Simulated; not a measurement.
# Ag4Eu2Si4, r2SCAN: a self-consistent calculation at fixed positions

Program: an electronic-structure code (development build), plane waves with its own PAW datasets. The cell is strained, with displaced atoms. It was generated, and needn't be a real material.

## Input

Lengths are in Å, energies in eV and positions fractional. Keys for the starting density, mixing and convergence are left out.

```yaml
crystal:
  lattice:
    - [-0.111593, 8.172634, -0.058836]
    - [4.081817, -0.055797, -0.079297]
    - [2.11893, 2.054555, -5.53273]
  atoms:
    - { symbol: Ag, position: [0.379777, 0.244808, 0.48145] }
    - { symbol: Ag, position: [0.870902, 0.265138, 0.498302] }
    - { symbol: Ag, position: [0.134732, 0.736168, 0.49583] }
    - { symbol: Ag, position: [0.622492, 0.754814, 0.515461] }
    - { symbol: Eu, position: [0.013166, 0.989728, 0.9953] }
    - { symbol: Eu, position: [0.506947, 0.018582, 0.994515] }
    - { symbol: Si, position: [0.185999, 0.370608, 0.248026] }
    - { symbol: Si, position: [0.692976, 0.398133, 0.21002] }
    - { symbol: Si, position: [0.317264, 0.604063, 0.747679] }
    - { symbol: Si, position: [0.813678, 0.634088, 0.757207] }
kpoints:
  mp_grid: { grid: [3, 5, 4], shift: [0.5, 0.0, 0.0] }
magnetization:
  spin_polarized: false
scf:
  occupations: { method: fermi_dirac }
  lower_state_search: standard
hamiltonian:
  pseudopotentials: { kind: paw }
  xc: r2scan
basis:
  ecutwfc: 500
```

## Result

- Free energy: -50520.5243 eV per cell, -5052.0524 eV per atom (its zero depends on the PAW datasets)
- Energy extrapolated to zero smearing: -50520.3940 eV per cell
- Valence electrons: 126
- k-points at the start of the run: 31
- Spin: not polarised

Electrons near each atom are the smooth valence density's integral over a sphere (radii in Å: Ag 1.40, Eu 1.40, Si 1.40). The spheres may overlap, only waves up to 11 Å⁻¹ are summed, and the values aren't ionic charges.

| Atom | Electrons |
|---|---|
| Ag 1 | 18.45 |
| Ag 2 | 18.41 |
| Ag 3 | 18.47 |
| Ag 4 | 18.42 |
| Eu 5 | 14.71 |
| Eu 6 | 14.72 |
| Si 7 | 3.57 |
| Si 8 | 3.47 |
| Si 9 | 3.58 |
| Si 10 | 3.58 |

Long-wave Fourier components of the smooth valence density, as the integral over the cell of the density times exp(-iG·r), in electrons:

| h k l | d, Å | Re | Im |
|---|---|---|---|
| 1 0 0 | 7.617 | -1.66 | -0.74 |
| 1 0 1 | 5.485 | -1.44 | 0.00 |
| 0 0 1 | 5.475 | -37.7 | 0.04 |
| 0 1 1 | 3.872 | 16.6 | -0.11 |
| 2 0 1 | 3.846 | 21.5 | -2.42 |
| 1 0 -1 | 3.836 | 3.49 | 0.60 |
| 2 0 0 | 3.808 | 16.5 | -2.70 |
| 0 1 0 | 3.774 | 15.7 | -0.54 |
| 1 -1 0 | 3.622 | -3.17 | -2.26 |
| 1 1 1 | 3.585 | 3.07 | 1.53 |
| 1 -1 -1 | 3.332 | 5.76 | -3.19 |
| 1 1 0 | 3.183 | -1.15 | 1.10 |
| 1 0 2 | 2.937 | 3.44 | 0.05 |
| 2 -1 0 | 2.927 | -26.8 | -0.78 |

This state isn't known to be the ground state. Spin polarisation was switched off, and a magnetic state may lie much lower.
